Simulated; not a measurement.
# Ce3Pd3In3, PBE: a self-consistent calculation at fixed positions

Program: an electronic-structure code (development build), plane waves with its own PAW datasets. The cell is a known structure type with other elements put in, then strained and with its atoms displaced. It was generated, and needn't be a real material.

## Input

Lengths are in Å, energies in eV and positions fractional. Keys for the starting density, mixing and convergence are left out.

```yaml
crystal:
  lattice:
    - [3.745435, 6.68603, 0.022383]
    - [-3.893903, 6.771748, -0.017117]
    - [0.021838, 0.001681, 4.263893]
  atoms:
    - { symbol: Ce, position: [0.584477, 0.417807, 0.535376] }
    - { symbol: Ce, position: [0.461933, 0.954787, 0.441216] }
    - { symbol: Ce, position: [0.037596, 0.559471, 0.435011] }
    - { symbol: Pd, position: [0.958432, 0.008613, 0.457654] }
    - { symbol: Pd, position: [0.342957, 0.279356, 0.999541] }
    - { symbol: Pd, position: [0.689442, 0.640044, 0.015096] }
    - { symbol: In, position: [0.246293, 0.73012, 0.043021] }
    - { symbol: In, position: [0.712034, 0.00845, 0.002097] }
    - { symbol: In, position: [0.99829, 0.206893, 0.010768] }
kpoints:
  mp_grid: { grid: [3, 3, 4], shift: [0.0, 0.5, 0.0] }
magnetization:
  spin_polarized: false
scf:
  occupations: { method: fermi_dirac }
  lower_state_search: "off"
hamiltonian:
  pseudopotentials: { kind: paw }
  xc: pbe
basis:
  ecutwfc: 420
```

## Result

- Free energy: -57443.8291 eV per cell, -6382.6477 eV per atom (its zero depends on the PAW datasets)
- Energy extrapolated to zero smearing: -57443.4672 eV per cell
- Valence electrons: 129
- k-points at the start of the run: 19
- Spin: not polarised

Electrons near each atom are the smooth valence density's integral over a sphere (radii in Å: Ce 1.40, Pd 1.40, In 1.40). The spheres may overlap, only waves up to 11 Å⁻¹ are summed, and the values aren't ionic charges.

| Atom | Electrons |
|---|---|
| Ce 1 | 9.30 |
| Ce 2 | 9.37 |
| Ce 3 | 9.31 |
| Pd 4 | 17.33 |
| Pd 5 | 17.37 |
| Pd 6 | 17.30 |
| In 7 | 11.53 |
| In 8 | 11.69 |
| In 9 | 11.53 |

Long-wave Fourier components of the smooth valence density, as its integral over the cell times exp(-iG·r), in electrons:

| h k l | d, Å | Re | Im |
|---|---|---|---|
| 1 1 0 | 6.728 | 2.19 | 2.90 |
| 0 1 0 | 6.707 | 7.92 | -3.19 |
| 1 0 0 | 6.580 | 1.43 | 5.91 |
| 0 0 1 | 4.264 | 23.3 | -12.4 |
| 1 2 0 | 3.906 | 20.2 | 12.6 |
| 2 1 0 | 3.830 | 30.0 | -1.39 |
| 1 -1 0 | 3.819 | 19.7 | 7.12 |
| 0 1 -1 | 3.612 | -13.5 | 0.34 |
| 1 1 1 | 3.603 | -16.0 | -3.96 |
| 1 1 -1 | 3.600 | -15.6 | -3.70 |
| 1 0 1 | 3.594 | -14.5 | -7.18 |
| 0 1 1 | 3.584 | -4.17 | -6.98 |
| 1 0 -1 | 3.563 | -10.8 | 2.54 |
| 2 2 0 | 3.364 | 8.38 | -2.51 |

This state isn't known to be the ground state.
